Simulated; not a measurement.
# Bi2Ni2O10P2, LDA +U: a self-consistent calculation at fixed positions

Program: an electronic-structure code (development build), plane waves with its own PAW datasets. The cell is disordered. It was generated, and needn't be a real material. It carries a charge of -2 e.

## Input

Lengths are in Å, energies in eV and positions fractional. Keys for the starting density, mixing and convergence are left out.

```yaml
crystal:
  lattice:
    - [6.978248, 1.087875, 1.481113]
    - [-1.089538, 4.619219, -0.030169]
    - [0.178715, -0.647061, 5.970044]
  atoms:
    - { symbol: Bi, position: [0.476509, 0.169728, 0.426849], spin: 0.0 }
    - { symbol: Bi, position: [0.47783, 0.978578, 0.904324], spin: 0.0 }
    - { symbol: Ni, position: [0.802087, 0.90738, 0.113194], spin: 2.0 }
    - { symbol: Ni, position: [0.031907, 0.581264, 0.766768], spin: 2.0 }
    - { symbol: O, position: [0.130077, 0.982173, 0.086549], spin: 0.0 }
    - { symbol: O, position: [0.879749, 0.342064, 0.438954], spin: 0.0 }
    - { symbol: P, position: [0.263364, 0.694381, 0.268551], spin: 0.0 }
    - { symbol: P, position: [0.66954, 0.478672, 0.753061], spin: 0.0 }
    - { symbol: O, position: [0.352174, 0.654201, 0.598106], spin: 0.0 }
    - { symbol: O, position: [0.861895, 0.139342, 0.779385], spin: 0.0 }
    - { symbol: O, position: [0.030207, 0.9398, 0.522564], spin: 0.0 }
    - { symbol: O, position: [0.234647, 0.34486, 0.937471], spin: 0.0 }
    - { symbol: O, position: [0.145758, 0.297497, 0.422177], spin: 0.0 }
    - { symbol: O, position: [0.765648, 0.973959, 0.515017], spin: 0.0 }
    - { symbol: O, position: [0.600229, 0.677936, 0.403481], spin: 0.0 }
    - { symbol: O, position: [0.981338, 0.393841, 0.121579], spin: 0.0 }
kpoints:
  mp_grid: { grid: [3, 4, 3], shift: [0.5, 0.5, 0.0] }
magnetization:
  spin_polarized: true
scf:
  occupations: { method: cold, width: 0.0101 }
hamiltonian:
  pseudopotentials: { kind: paw }
  xc: lda
  hubbard:
    projectors: all-electron-ortho-atomic
    sites: [{ species: Ni, l: d, u_eff: 4.53 }]
total_charge: -2
basis:
  ecutwfc: 420
```

## Result

- Free energy: -42662.8161 eV per cell, -2666.4260 eV per atom (its zero depends on the PAW datasets)
- Energy extrapolated to zero smearing: -42662.8160 eV per cell
- Valence electrons: 138
- k-points at the start of the run: 18
- Spin: collinear
- Total spin moment of the cell: about 4.4 μB

Electrons near each atom are the smooth valence density's integral over a sphere (radii in Å: Bi 1.40, Ni 1.38, O 0.95, P 1.39). The spheres may overlap, only waves up to 11 Å⁻¹ are summed, and the values aren't ionic charges. The spin moments are the program's own, from other spheres that don't overlap.

| Atom | Electrons | Spin moment, μB |
|---|---|---|
| Bi 1 | 12.82 | 0.00 |
| Bi 2 | 12.88 | -0.01 |
| Ni 3 | 17.19 | 0.96 |
| Ni 4 | 17.13 | 1.21 |
| O 5 | 5.40 | 0.30 |
| O 6 | 5.33 | 0.33 |
| P 7 | 4.23 | -0.01 |
| P 8 | 4.32 | -0.03 |
| O 9 | 5.47 | -0.01 |
| O 10 | 5.39 | 0.14 |
| O 11 | 5.34 | 0.26 |
| O 12 | 5.36 | 0.34 |
| O 13 | 5.39 | 0.19 |
| O 14 | 5.37 | 0.28 |
| O 15 | 5.45 | -0.05 |
| O 16 | 5.29 | 0.33 |

Long-wave Fourier components of the smooth valence density, as the integral over the cell of the density times exp(-iG·r), in electrons:

| h k l | d, Å | Re | Im |
|---|---|---|---|
| 1 0 0 | 7.035 | 13.5 | 6.38 |
| 0 0 1 | 5.833 | -2.06 | 4.72 |
| 1 0 1 | 5.039 | 15.2 | 7.64 |
| 0 1 0 | 4.706 | 13.4 | 2.15 |
| 1 0 -1 | 4.089 | 0.73 | -4.19 |
| 1 -1 0 | 4.011 | -9.23 | 15.0 |
| 0 1 -1 | 3.865 | 14.0 | 22.5 |
| 1 1 0 | 3.820 | -20.7 | 17.7 |
| 1 -1 1 | 3.682 | 4.31 | -18.4 |
| 2 0 0 | 3.518 | 13.7 | 6.15 |
| 0 1 1 | 3.490 | 5.37 | -7.35 |
| 2 0 1 | 3.337 | -6.02 | 18.9 |
| 1 1 1 | 3.239 | -16.4 | 1.98 |
| 1 1 -1 | 3.154 | -8.15 | 6.86 |

This state isn't known to be the ground state.
